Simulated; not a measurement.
# NEr3In, a composed functional: a self-consistent calculation at fixed positions

Program: an electronic-structure code (development build), plane waves with its own PAW datasets. The cell matches entry 1533901 of the Crystallography Open Database, at 1.039 times its volume per atom.

## Input

Lengths are in Å, energies in eV and positions fractional. Keys for the starting density, mixing and convergence are left out.

```yaml
crystal:
  lattice:
    - [4.797962, 0.0, 0.0]
    - [0.0, 4.797962, 0.0]
    - [0.0, 0.0, 4.797962]
  atoms:
    - { symbol: "N", position: [0.5, 0.5, 0.5] }
    - { symbol: Er, position: [0.5, 0.5, 0.0] }
    - { symbol: Er, position: [0.0, 0.5, 0.5] }
    - { symbol: Er, position: [0.5, 0.0, 0.5] }
    - { symbol: In, position: [0.0, 0.0, 0.0] }
kpoints:
  mp_grid: { grid: [4, 4, 4], shift: [0.5, 0.5, 0.5] }
magnetization:
  spin_polarized: false
scf:
  occupations: { method: cold, width: 0.0131 }
  lower_state_search: "off"
hamiltonian:
  pseudopotentials: { kind: paw }
  xc: { exchange: { pbe: 0.56, rpbe: 0.44 }, correlation: pbesol }
basis:
  ecutwfc: 420
```

## Result

- Free energy: -42313.4384 eV per cell, -8462.6877 eV per atom (its zero depends on the PAW datasets)
- Energy extrapolated to zero smearing: -42313.4396 eV per cell
- Valence electrons: 84
- k-points at the start of the run: 4
- Spin: not polarised

Electrons near each atom are the smooth valence density's integral over a sphere (radii in Å: N 1.02, Er 1.40, In 1.40). The spheres may overlap, only waves up to 11 Å⁻¹ are summed, and the values aren't ionic charges.

| Atom | Electrons |
|---|---|
| N 1 | 4.85 |
| Er 2 | 20.09 |
| Er 3 | 20.09 |
| Er 4 | 20.09 |
| In 5 | 11.56 |

Long-wave Fourier components of the smooth valence density, as its integral over the cell times exp(-iG·r), in electrons:

| h k l | d, Å | Re | Im |
|---|---|---|---|
| 0 0 1 | 4.798 | -12.3 | 0.00 |
| 0 1 0 | 4.798 | -12.3 | 0.00 |
| 1 0 0 | 4.798 | -12.3 | 0.00 |
| 0 1 1 | 3.393 | -3.41 | 0.00 |
| 0 1 -1 | 3.393 | -3.41 | 0.00 |
| 1 0 1 | 3.393 | -3.41 | 0.00 |
| 1 0 -1 | 3.393 | -3.41 | 0.00 |
| 1 1 0 | 3.393 | -3.41 | 0.00 |
| 1 -1 0 | 3.393 | -3.41 | 0.00 |
| 1 1 1 | 2.770 | 45.1 | 0.00 |
| 1 1 -1 | 2.770 | 45.1 | 0.00 |
| 1 -1 1 | 2.770 | 45.1 | 0.00 |
| 1 -1 -1 | 2.770 | 45.1 | 0.00 |
| 0 0 2 | 2.399 | 45.8 | 0.00 |

This state isn't known to be the ground state.
